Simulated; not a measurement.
# Te4Cu2Re2, a composed functional: a self-consistent calculation at fixed positions

Program: an electronic-structure code (development build), plane waves with its own PAW datasets. The cell is a known structure type with other elements put in, at an estimated volume. It was generated, and needn't be a real material.

## Input

Lengths are in Å, energies in eV and positions fractional. Keys for the starting density, mixing and convergence are left out.

```yaml
crystal:
  lattice:
    - [0.0, 5.938805, 0.0]
    - [5.938805, 0.0, 0.0]
    - [2.969403, 2.969403, -5.865266]
  atoms:
    - { symbol: Te, position: [0.375, 0.375, 0.75] }
    - { symbol: Te, position: [0.625, 0.125, 0.25] }
    - { symbol: Te, position: [0.875, 0.875, 0.75] }
    - { symbol: Te, position: [0.125, 0.625, 0.25] }
    - { symbol: Cu, position: [0.0, 0.0, 0.0] }
    - { symbol: Cu, position: [0.75, 0.25, 0.5] }
    - { symbol: Re, position: [0.5, 0.5, 0.0] }
    - { symbol: Re, position: [0.25, 0.75, 0.5] }
kpoints:
  mp_grid: { grid: [4, 4, 3], shift: [0.0, 0.0, 0.0] }
magnetization:
  spin_polarized: false
scf:
  occupations: { method: fermi_dirac }
  lower_state_search: "off"
hamiltonian:
  pseudopotentials: { kind: paw }
  xc: { exchange: { rpbe: 0.66, pbe: 0.34 }, correlation: lda }
basis:
  ecutwfc: 420
```

## Result

- Free energy: -63426.1657 eV per cell, -7928.2707 eV per atom (its zero depends on the PAW datasets)
- Energy extrapolated to zero smearing: -63426.0813 eV per cell
- Valence electrons: 132
- k-points at the start of the run: 17
- Spin: not polarised

Electrons near each atom are the smooth valence density's integral over a sphere (radii in Å: Te 1.40, Cu 1.40, Re 1.40). The spheres may overlap, only waves up to 11 Å⁻¹ are summed, and the values aren't ionic charges.

| Atom | Electrons |
|---|---|
| Te 1 | 14.42 |
| Te 2 | 14.42 |
| Te 3 | 14.42 |
| Te 4 | 14.42 |
| Cu 5 | 18.61 |
| Cu 6 | 18.61 |
| Re 7 | 13.79 |
| Re 8 | 13.79 |

Long-wave Fourier components of the smooth valence density, as its integral over the cell times exp(-iG·r), in electrons:

| h k l | d, Å | Re | Im |
|---|---|---|---|
| 0 1 0 | 5.298 | 5.05 | -5.05 |
| 0 1 1 | 5.298 | 5.05 | 5.05 |
| 1 0 0 | 5.298 | 5.05 | 5.05 |
| 1 0 1 | 5.298 | 5.05 | -5.05 |
| 1 1 0 | 3.414 | 49.5 | 41.7 |
| 1 1 2 | 3.414 | 49.5 | -41.7 |
| 1 -1 1 | 3.414 | 49.5 | 41.7 |
| 1 -1 -1 | 3.414 | 49.5 | -41.7 |
| 0 1 2 | 3.266 | 6.13 | -6.13 |
| 0 1 -1 | 3.266 | 6.13 | 6.13 |
| 1 0 2 | 3.266 | 6.13 | 6.13 |
| 1 0 -1 | 3.266 | 6.13 | -6.13 |
| 0 2 1 | 2.969 | 8.20 | 0.00 |
| 2 0 1 | 2.969 | 8.20 | 0.00 |

This state isn't known to be the ground state.
